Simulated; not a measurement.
# La2Ge2Mg2, r2SCAN: a self-consistent calculation at fixed positions

Program: an electronic-structure code (development build), plane waves with its own PAW datasets. The cell is a known structure type with other elements put in, then strained and with its atoms displaced. It was generated, and needn't be a real material.

## Input

Lengths are in Å, energies in eV and positions fractional. Keys for the starting density, mixing and convergence are left out.

```yaml
crystal:
  lattice:
    - [4.571132, 0.0056, 0.00255]
    - [0.0056, 4.437716, -0.013569]
    - [0.004208, -0.022394, 7.29544]
  atoms:
    - { symbol: La, position: [0.751335, 0.244228, 0.497142] }
    - { symbol: La, position: [0.252939, 0.767044, 0.484776] }
    - { symbol: Ge, position: [0.232284, 0.267706, 0.760928] }
    - { symbol: Ge, position: [0.775831, 0.733506, 0.240866] }
    - { symbol: Mg, position: [0.295355, 0.265787, 0.183062] }
    - { symbol: Mg, position: [0.773941, 0.757431, 0.859558] }
kpoints:
  mp_grid: { grid: [4, 4, 3], shift: [0.0, 0.0, 0.0] }
magnetization:
  spin_polarized: false
scf:
  occupations: { method: fermi_dirac, width: 0.0114 }
  lower_state_search: "off"
hamiltonian:
  pseudopotentials: { kind: paw }
  xc: r2scan
basis:
  ecutwfc: 500
```

## Result

- Free energy: -24988.3907 eV per cell, -4164.7318 eV per atom (its zero depends on the PAW datasets)
- Energy extrapolated to zero smearing: -24988.3893 eV per cell
- Valence electrons: 70
- k-points at the start of the run: 26
- Spin: not polarised

Electrons near each atom are the smooth valence density's integral over a sphere (radii in Å: La 1.40, Ge 1.40, Mg 1.40). The spheres may overlap, only waves up to 11 Å⁻¹ are summed, and the values aren't ionic charges.

| Atom | Electrons |
|---|---|
| La 1 | 8.49 |
| La 2 | 8.51 |
| Ge 3 | 12.95 |
| Ge 4 | 13.11 |
| Mg 5 | 8.86 |
| Mg 6 | 8.73 |

Long-wave Fourier components of the smooth valence density, as its integral over the cell times exp(-iG·r), in electrons:

| h k l | d, Å | Re | Im |
|---|---|---|---|
| 0 0 1 | 7.295 | -6.84 | -2.34 |
| 1 0 0 | 4.571 | 2.07 | 0.14 |
| 0 1 0 | 4.438 | -1.98 | -0.01 |
| 1 0 1 | 3.876 | 8.70 | 4.10 |
| 1 0 -1 | 3.872 | -8.50 | -0.65 |
| 0 1 -1 | 3.802 | -10.2 | 0.90 |
| 0 1 1 | 3.781 | 8.08 | 2.58 |
| 0 0 2 | 3.648 | -17.5 | 3.33 |
| 1 1 0 | 3.188 | -25.2 | 4.30 |
| 1 -1 0 | 3.180 | 25.1 | -2.71 |
| 1 1 -1 | 2.925 | -17.4 | 2.08 |
| 1 -1 1 | 2.921 | 10.5 | -1.23 |
| 1 1 1 | 2.917 | -13.7 | 2.54 |
| 1 -1 -1 | 2.910 | 20.9 | -0.38 |

This state isn't known to be the ground state.
